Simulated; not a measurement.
# KCrS2, PBE: a self-consistent calculation at fixed positions

Program: an electronic-structure code (development build), plane waves with its own PAW datasets. The cell is a known structure type with other elements put in, at an estimated volume. It was generated, and needn't be a real material.

## Input

Lengths are in Å, energies in eV and positions fractional. Keys for the starting density, mixing and convergence are left out.

```yaml
crystal:
  lattice:
    - [3.749854, 0.0, 0.0]
    - [-1.874927, 3.247476, 0.0]
    - [-1.874927, 1.082492, 6.806701]
  atoms:
    - { symbol: K, position: [0.5, 0.5, 0.5] }
    - { symbol: Cr, position: [0.0, 0.0, 0.0] }
    - { symbol: S, position: [0.2667, 0.7333, 0.8001] }
    - { symbol: S, position: [0.7333, 0.2667, 0.1999] }
kpoints:
  mp_grid: { grid: [6, 6, 3], shift: [0.0, 0.0, 0.5] }
magnetization:
  spin_polarized: false
scf:
  occupations: { method: fermi_dirac }
  lower_state_search: "off"
hamiltonian:
  pseudopotentials: { kind: paw }
  xc: pbe
basis:
  ecutwfc: 420
```

## Result

- Free energy: -6721.6547 eV per cell, -1680.4137 eV per atom (its zero depends on the PAW datasets)
- Energy extrapolated to zero smearing: -6721.5337 eV per cell
- Valence electrons: 35
- k-points at the start of the run: 34
- Spin: not polarised

Electrons near each atom are the smooth valence density's integral over a sphere (radii in Å: K 1.40, Cr 1.40, S 1.32). The spheres may overlap, only waves up to 11 Å⁻¹ are summed, and the values aren't ionic charges.

| Atom | Electrons |
|---|---|
| K 1 | 7.93 |
| Cr 2 | 13.00 |
| S 3 | 5.30 |
| S 4 | 5.30 |

Long-wave Fourier components of the smooth valence density, as its integral over the cell times exp(-iG·r), in electrons:

| h k l | d, Å | Re | Im |
|---|---|---|---|
| 0 0 1 | 6.807 | 8.15 | 0.00 |
| 0 0 2 | 3.403 | 10.3 | 0.00 |
| 0 1 0 | 3.207 | 3.73 | 0.00 |
| 1 0 0 | 3.207 | 3.73 | 0.00 |
| 1 -1 -1 | 3.207 | 3.73 | 0.00 |
| 0 1 1 | 3.095 | 9.24 | 0.00 |
| 1 0 -1 | 3.095 | 9.24 | 0.00 |
| 1 -1 0 | 3.095 | 9.24 | 0.00 |
| 0 1 -1 | 2.740 | 17.4 | 0.00 |
| 1 0 1 | 2.740 | 17.4 | 0.00 |
| 1 -1 -2 | 2.740 | 17.4 | 0.00 |
| 0 1 2 | 2.542 | 2.17 | 0.00 |
| 1 0 -2 | 2.542 | 2.17 | 0.00 |
| 1 -1 1 | 2.542 | 2.17 | 0.00 |

This state isn't known to be the ground state.
